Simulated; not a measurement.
# Ag2InLa, PBE: a self-consistent calculation at fixed positions

Program: an electronic-structure code (development build), plane waves with its own PAW datasets. The cell is a slab in vacuum. It was generated, and needn't be a real material.

## Input

Lengths are in Å, energies in eV and positions fractional. Keys for the starting density, mixing and convergence are left out.

```yaml
crystal:
  lattice:
    - [4.967659, 0.0, 0.0]
    - [-2.785054, -8.385374, 0.0]
    - [0.0, 0.0, 9.610276]
  atoms:
    - { symbol: Ag, position: [0.473351, 0.953484, 0.129848] }
    - { symbol: Ag, position: [0.033679, 0.215654, 0.228017] }
    - { symbol: In, position: [0.241479, 0.592621, 0.196167] }
    - { symbol: La, position: [0.594145, 0.368544, 0.074643] }
kpoints:
  mp_grid: { grid: [4, 2, 1], shift: [0.5, 0.0, 0.0] }
magnetization:
  spin_polarized: false
scf:
  occupations: { method: fermi_dirac }
  lower_state_search: "off"
hamiltonian:
  pseudopotentials: { kind: paw }
  xc: pbe
basis:
  ecutwfc: 420
```

## Result

- Free energy: -27025.4657 eV per cell, -6756.3664 eV per atom (its zero depends on the PAW datasets)
- Energy extrapolated to zero smearing: -27025.3862 eV per cell
- Valence electrons: 62
- k-points at the start of the run: 4
- Spin: not polarised

Electrons near each atom are the smooth valence density's integral over a sphere (radii in Å: Ag 1.40, In 1.40, La 1.40). The spheres may overlap, only waves up to 11 Å⁻¹ are summed, and the values aren't ionic charges.

| Atom | Electrons |
|---|---|
| Ag 1 | 17.86 |
| Ag 2 | 17.93 |
| In 3 | 11.33 |
| La 4 | 8.14 |

Long-wave Fourier components of the smooth valence density, as its integral over the cell times exp(-iG·r), in electrons:

| h k l | d, Å | Re | Im |
|---|---|---|---|
| 0 0 1 | 9.610 | 27.6 | -47.4 |
| 0 1 0 | 8.385 | 4.88 | -12.5 |
| 0 1 1 | 6.318 | -6.32 | -6.36 |
| 0 1 -1 | 6.318 | 13.8 | 1.87 |
| 1 -1 0 | 4.808 | -14.2 | 18.1 |
| 0 0 2 | 4.805 | -20.2 | -32.8 |
| 1 0 0 | 4.714 | -5.11 | -12.4 |
| 1 -1 1 | 4.300 | 9.05 | 10.2 |
| 1 -1 -1 | 4.300 | -30.4 | -9.23 |
| 1 0 1 | 4.233 | -25.0 | -4.32 |
| 1 0 -1 | 4.233 | -0.11 | -0.43 |
| 0 2 0 | 4.193 | 2.27 | -0.56 |
| 0 1 2 | 4.169 | -0.51 | 0.31 |
| 0 1 -2 | 4.169 | -0.01 | 14.2 |

This state isn't known to be the ground state.
